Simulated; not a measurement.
# Li2Pt4, r2SCAN: a self-consistent calculation at fixed positions

Program: an electronic-structure code (development build), plane waves with its own PAW datasets. The cell matches entry 4123950 of the Crystallography Open Database, at 1.044 times its volume per atom.

## Input

Lengths are in Å, energies in eV and positions fractional. Keys for the starting density, mixing and convergence are left out.

```yaml
crystal:
  lattice:
    - [0.0, 3.854861, 3.854861]
    - [3.854861, 0.0, 3.854861]
    - [3.854861, 3.854861, 0.0]
  atoms:
    - { symbol: Li, position: [0.0, 0.0, 0.0] }
    - { symbol: Li, position: [0.25, 0.25, 0.25] }
    - { symbol: Pt, position: [0.625, 0.625, 0.625] }
    - { symbol: Pt, position: [0.125, 0.625, 0.625] }
    - { symbol: Pt, position: [0.625, 0.625, 0.125] }
    - { symbol: Pt, position: [0.625, 0.125, 0.625] }
kpoints:
  mp_grid: { grid: [4, 4, 4], shift: [0.0, 0.0, 0.0] }
magnetization:
  spin_polarized: false
scf:
  occupations: { method: fermi_dirac }
  lower_state_search: "off"
hamiltonian:
  pseudopotentials: { kind: paw }
  xc: r2scan
basis:
  ecutwfc: 500
```

## Result

- Free energy: -50559.2578 eV per cell, -8426.5430 eV per atom (its zero depends on the PAW datasets)
- Energy extrapolated to zero smearing: -50559.1842 eV per cell
- Valence electrons: 78
- k-points at the start of the run: 8
- Spin: not polarised

Electrons near each atom are the smooth valence density's integral over a sphere (radii in Å: Li 1.40, Pt 1.40). The spheres may overlap, only waves up to 11 Å⁻¹ are summed, and the values aren't ionic charges.

| Atom | Electrons |
|---|---|
| Li 1 | 2.38 |
| Li 2 | 2.38 |
| Pt 3 | 16.91 |
| Pt 4 | 16.91 |
| Pt 5 | 16.91 |
| Pt 6 | 16.91 |

Long-wave Fourier components of the smooth valence density, as its integral over the cell times exp(-iG·r), in electrons:

| h k l | d, Å | Re | Im |
|---|---|---|---|
| 0 0 1 | 4.451 | -17.8 | 17.8 |
| 0 1 0 | 4.451 | -17.8 | 17.8 |
| 1 0 0 | 4.451 | -17.8 | 17.8 |
| 1 1 1 | 4.451 | -17.8 | -17.8 |
| 0 1 -1 | 2.726 | 3.24 | 0.00 |
| 1 0 -1 | 2.726 | 3.24 | 0.00 |
| 1 1 2 | 2.726 | 3.24 | 0.00 |
| 1 2 1 | 2.726 | 3.24 | 0.00 |
| 1 -1 0 | 2.726 | 3.24 | 0.00 |
| 2 1 1 | 2.726 | 3.24 | 0.00 |
| 0 1 2 | 2.325 | 13.1 | 13.1 |
| 0 2 1 | 2.325 | 13.1 | 13.1 |
| 1 0 2 | 2.325 | 13.1 | 13.1 |
| 1 1 -1 | 2.325 | 13.1 | -13.1 |

This state isn't known to be the ground state.
